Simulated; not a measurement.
# Co4F8, r2SCAN: a self-consistent calculation at fixed positions

Program: an electronic-structure code (development build), plane waves with its own PAW datasets. The cell is a known structure type with other elements put in, at an estimated volume. It was generated, and needn't be a real material.

## Input

Lengths are in Å, energies in eV and positions fractional. Keys for the starting density, mixing and convergence are left out.

```yaml
crystal:
  lattice:
    - [4.395652, 4.395652, 0.0]
    - [0.0, 4.395652, 2.900655]
    - [4.395652, 0.0, 2.900655]
  atoms:
    - { symbol: Co, position: [0.0, 0.0, 0.0], spin: 3.0 }
    - { symbol: Co, position: [0.5, 0.5, 0.5], spin: -3.0 }
    - { symbol: Co, position: [0.25, 0.25, 0.25], spin: 3.0 }
    - { symbol: Co, position: [0.75, 0.75, 0.75], spin: -3.0 }
    - { symbol: F, position: [0.303, 0.0, 0.0] }
    - { symbol: F, position: [0.803, 0.5, 0.5] }
    - { symbol: F, position: [0.25, 0.553, 0.947] }
    - { symbol: F, position: [0.75, 0.053, 0.447] }
    - { symbol: F, position: [0.197, 0.5, 0.5] }
    - { symbol: F, position: [0.697, 0.0, 0.0] }
    - { symbol: F, position: [0.25, 0.947, 0.553] }
    - { symbol: F, position: [0.75, 0.447, 0.053] }
kpoints:
  mp_grid: { grid: [4, 4, 4], shift: [0.0, 0.0, 0.0] }
magnetization:
  spin_polarized: true
scf:
  occupations: { method: fermi_dirac, width: 0.0479 }
hamiltonian:
  pseudopotentials: { kind: paw }
  xc: r2scan
basis:
  ecutwfc: 500
```

## Result

- Free energy: -27004.9474 eV per cell, -2250.4123 eV per atom (its zero depends on the PAW datasets)
- Energy extrapolated to zero smearing: -27004.9474 eV per cell
- Valence electrons: 124
- k-points at the start of the run: 13
- Spin: collinear
- Total spin moment of the cell: about 0.0 μB

Electrons near each atom are the smooth valence density's integral over a sphere (radii in Å: Co 1.39, F 0.96). The spheres may overlap, only waves up to 11 Å⁻¹ are summed, and the values aren't ionic charges. The spin moments are the program's own, from other spheres that don't overlap.

| Atom | Electrons | Spin moment, μB |
|---|---|---|
| Co 1 | 17.63 | 2.51 |
| Co 2 | 17.63 | -2.51 |
| Co 3 | 17.63 | 2.51 |
| Co 4 | 17.63 | -2.51 |
| F 5 | 6.87 | 0.05 |
| F 6 | 6.87 | -0.05 |
| F 7 | 6.87 | 0.05 |
| F 8 | 6.87 | -0.05 |
| F 9 | 6.87 | -0.05 |
| F 10 | 6.87 | 0.05 |
| F 11 | 6.87 | 0.05 |
| F 12 | 6.87 | -0.05 |

Long-wave Fourier components of the smooth valence density, as its integral over the cell times exp(-iG·r), in electrons:

| h k l | d, Å | Re | Im |
|---|---|---|---|
| 0 1 -1 | 3.108 | 55.5 | 0.00 |
| 2 1 1 | 3.108 | 55.5 | 0.00 |
| 1 0 -1 | 2.421 | 31.7 | 0.00 |
| 1 1 2 | 2.421 | 31.7 | 0.00 |
| 1 2 1 | 2.421 | 31.7 | 0.00 |
| 1 -1 0 | 2.421 | 31.7 | 0.00 |
| 2 0 2 | 2.198 | 13.9 | 0.00 |
| 2 2 0 | 2.198 | 13.9 | 0.00 |
| 0 0 2 | 2.121 | 30.4 | 0.01 |
| 0 2 0 | 2.121 | 30.4 | 0.01 |
| 2 0 0 | 2.121 | -30.4 | 0.01 |
| 2 2 2 | 2.121 | -30.4 | -0.01 |
| 1 2 -1 | 1.966 | -18.5 | 0.00 |
| 1 -1 2 | 1.966 | -18.5 | 0.00 |

A later search on this cell and these settings reached a state 5.6 meV per atom lower, so the state above isn't the ground state.
